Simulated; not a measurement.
# DyNi2Si2, r2SCAN: a self-consistent calculation at fixed positions

Program: an electronic-structure code (development build), plane waves with its own PAW datasets. The cell is a known structure type with other elements put in, at an estimated volume. It was generated, and needn't be a real material.

## Input

Lengths are in Å, energies in eV and positions fractional. Keys for the starting density, mixing and convergence are left out.

```yaml
crystal:
  lattice:
    - [0.0, 4.002229, 0.0]
    - [4.002229, 0.0, 0.0]
    - [2.001114, 2.001114, -4.794764]
  atoms:
    - { symbol: Dy, position: [0.0, 0.0, 0.0] }
    - { symbol: Ni, position: [0.75, 0.25, 0.5] }
    - { symbol: Ni, position: [0.25, 0.75, 0.5] }
    - { symbol: Si, position: [0.368, 0.368, 0.264] }
    - { symbol: Si, position: [0.632, 0.632, 0.736] }
kpoints:
  mp_grid: { grid: [5, 5, 4], shift: [0.0, 0.0, 0.5] }
magnetization:
  spin_polarized: false
scf:
  occupations: { method: fermi_dirac }
  lower_state_search: standard
hamiltonian:
  pseudopotentials: { kind: paw }
  xc: r2scan
basis:
  ecutwfc: 500
```

## Result

- Free energy: -23586.2524 eV per cell, -4717.2505 eV per atom (its zero depends on the PAW datasets)
- Energy extrapolated to zero smearing: -23586.0766 eV per cell
- Valence electrons: 64
- k-points at the start of the run: 50 (the crystal's symmetry wasn't imposed)
- Spin: not polarised

Electrons near each atom are the smooth valence density's integral over a sphere (radii in Å: Dy 1.40, Ni 1.38, Si 1.40). The spheres may overlap, only waves up to 11 Å⁻¹ are summed, and the values aren't ionic charges.

| Atom | Electrons |
|---|---|
| Dy 1 | 17.84 |
| Ni 2 | 18.00 |
| Ni 3 | 18.00 |
| Si 4 | 3.71 |
| Si 5 | 3.71 |

Long-wave Fourier components of the smooth valence density, as its integral over the cell times exp(-iG·r), in electrons:

| h k l | d, Å | Re | Im |
|---|---|---|---|
| 0 0 1 | 4.795 | -16.3 | 0.00 |
| 0 1 0 | 3.693 | 12.0 | 0.00 |
| 1 0 0 | 3.693 | 12.0 | 0.00 |
| 0 1 1 | 3.693 | 12.0 | 0.00 |
| 1 0 1 | 3.693 | 12.0 | 0.00 |
| 1 -1 0 | 2.830 | -12.7 | 0.00 |
| 1 1 1 | 2.830 | -12.7 | 0.00 |
| 0 1 -1 | 2.498 | 11.7 | 0.00 |
| 1 0 -1 | 2.498 | 11.7 | 0.00 |
| 0 1 2 | 2.498 | 11.7 | 0.00 |
| 1 0 2 | 2.498 | 11.7 | 0.00 |
| 1 1 0 | 2.437 | 34.8 | 0.00 |
| 1 -1 1 | 2.437 | 34.8 | 0.00 |
| 1 -1 -1 | 2.437 | 34.8 | 0.00 |

This state isn't known to be the ground state.
